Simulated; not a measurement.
# Fe4C4O12, PBE: a self-consistent calculation at fixed positions

Program: an electronic-structure code (development build), plane waves with its own PAW datasets. The cell matches entry 9015324 of the Crystallography Open Database, at 0.998 times its volume per atom.

## Input

Lengths are in Å, energies in eV and positions fractional. Keys for the starting density, mixing and convergence are left out.

```yaml
crystal:
  lattice:
    - [0.0, 2.69072217, 10.10434742]
    - [4.66047037, 0.0, 0.0]
    - [0.0, -2.69072217, 5.05217371]
  atoms:
    - { symbol: Fe, position: [0.0, 0.0, 0.0], spin: 4.0 }
    - { symbol: Fe, position: [0.5, 0.5, 0.0], spin: -4.0 }
    - { symbol: Fe, position: [0.0, 0.5, 0.5], spin: 4.0 }
    - { symbol: Fe, position: [0.5, 0.0, 0.5], spin: -4.0 }
    - { symbol: C, position: [0.25, 0.0, 0.25] }
    - { symbol: C, position: [0.75, 0.5, 0.25] }
    - { symbol: C, position: [0.25, 0.5, 0.75] }
    - { symbol: C, position: [0.75, 0.0, 0.75] }
    - { symbol: O, position: [0.25, 0.273, 0.25] }
    - { symbol: O, position: [0.75, 0.773, 0.25] }
    - { symbol: O, position: [0.3865, 0.8635, 0.977] }
    - { symbol: O, position: [0.8865, 0.3635, 0.977] }
    - { symbol: O, position: [0.1135, 0.8635, 0.523] }
    - { symbol: O, position: [0.6135, 0.3635, 0.523] }
    - { symbol: O, position: [0.25, 0.227, 0.75] }
    - { symbol: O, position: [0.75, 0.727, 0.75] }
    - { symbol: O, position: [0.1135, 0.6365, 0.023] }
    - { symbol: O, position: [0.6135, 0.1365, 0.023] }
    - { symbol: O, position: [0.3865, 0.6365, 0.477] }
    - { symbol: O, position: [0.8865, 0.1365, 0.477] }
kpoints:
  mp_grid: { grid: [3, 4, 5], shift: [0.5, 0.0, 0.5] }
magnetization:
  spin_polarized: true
scf:
  occupations: { method: fermi_dirac, width: 0.021 }
hamiltonian:
  pseudopotentials: { kind: paw }
  xc: pbe
basis:
  ecutwfc: 420
```

## Result

- Free energy: -25728.4408 eV per cell, -1286.4220 eV per atom (its zero depends on the PAW datasets)
- Energy extrapolated to zero smearing: -25728.4407 eV per cell
- Valence electrons: 152
- k-points at the start of the run: 24
- Spin: collinear
- Total spin moment of the cell: about 0.0 μB

Electrons near each atom are the smooth valence density's integral over a sphere (radii in Å: Fe 1.40, C 1.06, O 0.95). The spheres may overlap, only waves up to 11 Å⁻¹ are summed, and the values aren't ionic charges. The spin moments are the program's own, from other spheres that don't overlap.

| Atom | Electrons | Spin moment, μB |
|---|---|---|
| Fe 1 | 15.37 | 3.36 |
| Fe 2 | 15.37 | -3.36 |
| Fe 3 | 15.37 | 3.36 |
| Fe 4 | 15.37 | -3.36 |
| C 5 | 6.13 | 0.00 |
| C 6 | 6.13 | 0.00 |
| C 7 | 6.13 | 0.00 |
| C 8 | 6.13 | 0.00 |
| O 9 | 6.01 | 0.00 |
| O 10 | 6.01 | 0.00 |
| O 11 | 6.01 | -0.04 |
| O 12 | 6.01 | 0.04 |
| O 13 | 6.01 | 0.04 |
| O 14 | 6.01 | -0.04 |
| O 15 | 6.01 | 0.00 |
| O 16 | 6.01 | 0.00 |
| O 17 | 6.01 | 0.04 |
| O 18 | 6.01 | -0.04 |
| O 19 | 6.01 | -0.04 |
| O 20 | 6.01 | 0.04 |

Long-wave Fourier components of the smooth valence density, as its integral over the cell times exp(-iG·r), in electrons:

| h k l | d, Å | Re | Im |
|---|---|---|---|
| 1 1 0 | 3.900 | -0.03 | 0.00 |
| 1 -1 0 | 3.900 | 0.03 | 0.00 |
| 1 1 1 | 3.562 | 25.7 | 0.00 |
| 1 -1 1 | 3.562 | 25.7 | 0.00 |
| 2 0 0 | 3.562 | 26.0 | 0.00 |
| 3 1 1 | 2.763 | 62.6 | 0.00 |
| 3 -1 1 | 2.763 | 62.6 | 0.00 |
| 2 0 2 | 2.763 | 62.2 | 0.00 |
| 4 0 2 | 2.526 | -12.8 | 0.00 |
| 3 1 2 | 2.424 | -0.04 | 0.00 |
| 3 -1 2 | 2.424 | 0.04 | 0.00 |
| 0 2 0 | 2.330 | 25.7 | 0.00 |
| 1 1 -1 | 2.330 | 26.0 | 0.00 |
| 1 -1 -1 | 2.330 | 26.0 | 0.00 |

This state isn't known to be the ground state.
